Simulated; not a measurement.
# Ba3Bi3Na3, HSE06: a self-consistent calculation at fixed positions

Program: an electronic-structure code (development build), plane waves with its own PAW datasets. The cell matches entry 1535327 of the Crystallography Open Database, at 1.037 times its volume per atom.

## Input

Lengths are in Å, energies in eV and positions fractional. Keys for the starting density, mixing and convergence are left out.

```yaml
crystal:
  lattice:
    - [4.348009, 7.530969, 0.0]
    - [-4.348009, 7.530969, 0.0]
    - [0.0, 0.0, 5.153234]
  atoms:
    - { symbol: Ba, position: [0.4195, 0.5805, 0.0] }
    - { symbol: Ba, position: [0.5805, 0.0, 0.0] }
    - { symbol: Ba, position: [0.0, 0.4195, 0.0] }
    - { symbol: Bi, position: [0.0, 0.0, 0.0] }
    - { symbol: Na, position: [0.241, 0.0, 0.5] }
    - { symbol: Na, position: [0.0, 0.759, 0.5] }
    - { symbol: Na, position: [0.759, 0.241, 0.5] }
    - { symbol: Bi, position: [0.6667, 0.6666, 0.5] }
    - { symbol: Bi, position: [0.3333, 0.3334, 0.5] }
kpoints:
  mp_grid: { grid: [1, 1, 2], shift: [0, 0, 0] }
magnetization:
  spin_polarized: false
scf:
  occupations: { method: fermi_dirac }
hamiltonian:
  pseudopotentials: { kind: paw }
  xc: hse06
basis:
  ecutwfc: 420
```

## Result

The hybrid ran on the mesh above. Its free energy and density were then corrected to a 3×3×4 mesh, by adding the change that a PBE run showed between the two meshes.

- Free energy: -59531.9551 eV per cell, -6614.6617 eV per atom (its zero depends on the PAW datasets)
- Valence electrons: 102
- k-points at the start of the run: 2
- Spin: not polarised

Electrons near each atom are the smooth valence density's integral over a sphere (radii in Å: Ba 1.40, Bi 1.40, Na 1.40). The spheres may overlap, only waves up to 11 Å⁻¹ are summed, and the values aren't ionic charges.

| Atom | Electrons |
|---|---|
| Ba 1 | 7.33 |
| Ba 2 | 7.33 |
| Ba 3 | 7.33 |
| Bi 4 | 12.94 |
| Na 5 | 8.25 |
| Na 6 | 8.25 |
| Na 7 | 8.25 |
| Bi 8 | 12.96 |
| Bi 9 | 12.96 |

Long-wave Fourier components of the smooth valence density, as its integral over the cell times exp(-iG·r), in electrons:

| h k l | d, Å | Re | Im |
|---|---|---|---|
| 0 1 0 | 7.531 | 3.25 | 0.00 |
| 1 0 0 | 7.531 | 3.27 | 0.00 |
| 1 1 0 | 7.531 | 3.27 | 0.00 |
| 0 0 1 | 5.153 | -16.1 | 0.00 |
| 1 2 0 | 4.348 | 19.5 | -3.93 |
| 1 -1 0 | 4.348 | 19.5 | -3.93 |
| 2 1 0 | 4.348 | 19.5 | 3.93 |
| 0 1 1 | 4.253 | 9.16 | 0.00 |
| 0 1 -1 | 4.253 | 9.16 | 0.00 |
| 1 0 1 | 4.253 | 9.15 | 0.00 |
| 1 0 -1 | 4.253 | 9.15 | 0.00 |
| 1 1 1 | 4.253 | 9.15 | 0.00 |
| 1 1 -1 | 4.253 | 9.15 | 0.00 |
| 0 2 0 | 3.765 | 2.79 | 0.00 |

This state isn't known to be the ground state.
